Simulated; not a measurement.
# Ni2Y2In4, PBE: a self-consistent calculation at fixed positions

Program: an electronic-structure code (development build), plane waves with its own PAW datasets. The cell is strained, with displaced atoms. It was generated, and needn't be a real material.

## Input

Lengths are in Å, energies in eV and positions fractional. Keys for the starting density, mixing and convergence are left out.

```yaml
crystal:
  lattice:
    - [4.277671, 0.009925, -0.018866]
    - [2.126852, -5.17937, -0.001759]
    - [0.031915, 0.010752, -7.234489]
  atoms:
    - { symbol: Ni, position: [0.801463, 0.41761, 0.75333] }
    - { symbol: Ni, position: [0.224645, 0.570599, 0.249411] }
    - { symbol: "Y", position: [0.052258, 0.873248, 0.753697] }
    - { symbol: "Y", position: [0.936698, 0.134265, 0.252299] }
    - { symbol: In, position: [0.356439, 0.286997, 0.952542] }
    - { symbol: In, position: [0.649988, 0.714115, 0.453733] }
    - { symbol: In, position: [0.637498, 0.7145, 0.050553] }
    - { symbol: In, position: [0.357823, 0.284752, 0.552087] }
kpoints:
  mp_grid: { grid: [5, 4, 3], shift: [0.5, 0.0, 0.5] }
magnetization:
  spin_polarized: false
scf:
  occupations: { method: fermi_dirac }
  lower_state_search: "off"
hamiltonian:
  pseudopotentials: { kind: paw }
  xc: pbe
basis:
  ecutwfc: 420
```

## Result

- Free energy: -41771.7415 eV per cell, -5221.4677 eV per atom (its zero depends on the PAW datasets)
- Energy extrapolated to zero smearing: -41771.6856 eV per cell
- Valence electrons: 110
- k-points at the start of the run: 31
- Spin: not polarised

Electrons near each atom are the smooth valence density's integral over a sphere (radii in Å: Ni 1.38, Y 1.40, In 1.40). The spheres may overlap, only waves up to 11 Å⁻¹ are summed, and the values aren't ionic charges.

| Atom | Electrons |
|---|---|
| Ni 1 | 17.72 |
| Ni 2 | 17.71 |
| Y 3 | 8.88 |
| Y 4 | 8.87 |
| In 5 | 11.69 |
| In 6 | 11.65 |
| In 7 | 11.66 |
| In 8 | 11.67 |

Long-wave Fourier components of the smooth valence density, as its integral over the cell times exp(-iG·r), in electrons:

| h k l | d, Å | Re | Im |
|---|---|---|---|
| 0 0 1 | 7.234 | 0.52 | 0.18 |
| 0 1 0 | 5.184 | -27.1 | -1.34 |
| 0 1 -1 | 4.220 | -15.6 | -0.81 |
| 0 1 1 | 4.208 | 14.8 | 0.69 |
| 1 0 0 | 3.961 | -3.00 | -0.09 |
| 1 1 0 | 3.948 | -3.70 | -0.09 |
| 0 0 2 | 3.617 | -13.7 | 0.19 |
| 1 0 1 | 3.488 | -16.1 | 1.98 |
| 1 1 1 | 3.476 | 15.5 | -1.81 |
| 1 0 -1 | 3.461 | 15.5 | -2.77 |
| 1 1 -1 | 3.455 | -14.3 | 1.01 |
| 0 1 -2 | 2.970 | 11.4 | 1.27 |
| 0 1 2 | 2.962 | 11.9 | 1.16 |
| 1 -1 0 | 2.694 | 11.2 | 2.17 |

This state isn't known to be the ground state.
